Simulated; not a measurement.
# HK3F6, PBE: a self-consistent calculation at fixed positions

Program: an electronic-structure code (development build), plane waves with its own PAW datasets. The cell is a crystal's, with a point defect. It was generated, and needn't be a real material.

## Input

Lengths are in Å, energies in eV and positions fractional. Keys for the starting density, mixing and convergence are left out.

```yaml
crystal:
  lattice:
    - [0.021731, 4.247951, 4.374041]
    - [4.664135, -0.168803, 4.564575]
    - [4.359931, 4.134281, 0.135401]
  atoms:
    - { symbol: H, position: [0.94957, 0.012571, 0.025078] }
    - { symbol: K, position: [0.229578, 0.245687, 0.243447] }
    - { symbol: K, position: [0.732826, 0.714266, 0.776206] }
    - { symbol: F, position: [0.477222, 0.483631, 0.546761] }
    - { symbol: F, position: [0.804019, 0.197454, 0.1815] }
    - { symbol: F, position: [0.208203, 0.821084, 0.198349] }
    - { symbol: K, position: [0.203496, 0.766309, 0.817109] }
    - { symbol: F, position: [0.803605, 0.214536, 0.79591] }
    - { symbol: F, position: [0.188719, 0.198756, 0.853859] }
    - { symbol: F, position: [0.768646, 0.769426, 0.222811] }
kpoints:
  mp_grid: { grid: [4, 4, 4], shift: [0.0, 0.0, 0.5] }
magnetization:
  spin_polarized: false
scf:
  occupations: { method: fermi_dirac, width: 0.137 }
  lower_state_search: "off"
hamiltonian:
  pseudopotentials: { kind: paw }
  xc: pbe
total_charge: 1
basis:
  ecutwfc: 420
```

## Result

- Free energy: -9476.8640 eV per cell, -947.6864 eV per atom (its zero depends on the PAW datasets)
- Energy extrapolated to zero smearing: -9476.5002 eV per cell
- Valence electrons: 69
- k-points at the start of the run: 32
- Spin: not polarised

Electrons near each atom are the smooth valence density's integral over a sphere (radii in Å: H 0.66, K 1.40, F 0.96). The spheres may overlap, only waves up to 11 Å⁻¹ are summed, and the values aren't ionic charges.

| Atom | Electrons |
|---|---|
| H 1 | 0.36 |
| K 2 | 7.78 |
| K 3 | 7.77 |
| F 4 | 6.38 |
| F 5 | 6.46 |
| F 6 | 6.48 |
| K 7 | 7.89 |
| F 8 | 6.48 |
| F 9 | 6.43 |
| F 10 | 6.50 |

Long-wave Fourier components of the smooth valence density, as its integral over the cell times exp(-iG·r), in electrons:

| h k l | d, Å | Re | Im |
|---|---|---|---|
| 0 1 0 | 5.319 | 2.76 | -0.16 |
| 1 1 1 | 5.053 | 2.46 | 0.78 |
| 1 0 0 | 5.030 | 5.49 | -0.86 |
| 0 0 1 | 4.859 | 10.2 | 0.79 |
| 0 1 1 | 4.485 | 8.32 | -6.09 |
| 1 1 0 | 4.393 | 8.21 | -4.71 |
| 1 0 1 | 4.269 | 8.48 | -2.94 |
| 1 2 1 | 3.259 | 7.26 | -2.14 |
| 1 -1 0 | 3.196 | 9.43 | 1.44 |
| 0 1 -1 | 3.076 | 8.67 | 3.36 |
| 2 1 1 | 3.047 | 6.79 | 4.76 |
| 1 0 -1 | 3.030 | 10.3 | 1.03 |
| 1 1 2 | 2.998 | 8.64 | -3.02 |
| 0 2 1 | 2.798 | -7.27 | -1.59 |

This state isn't known to be the ground state.
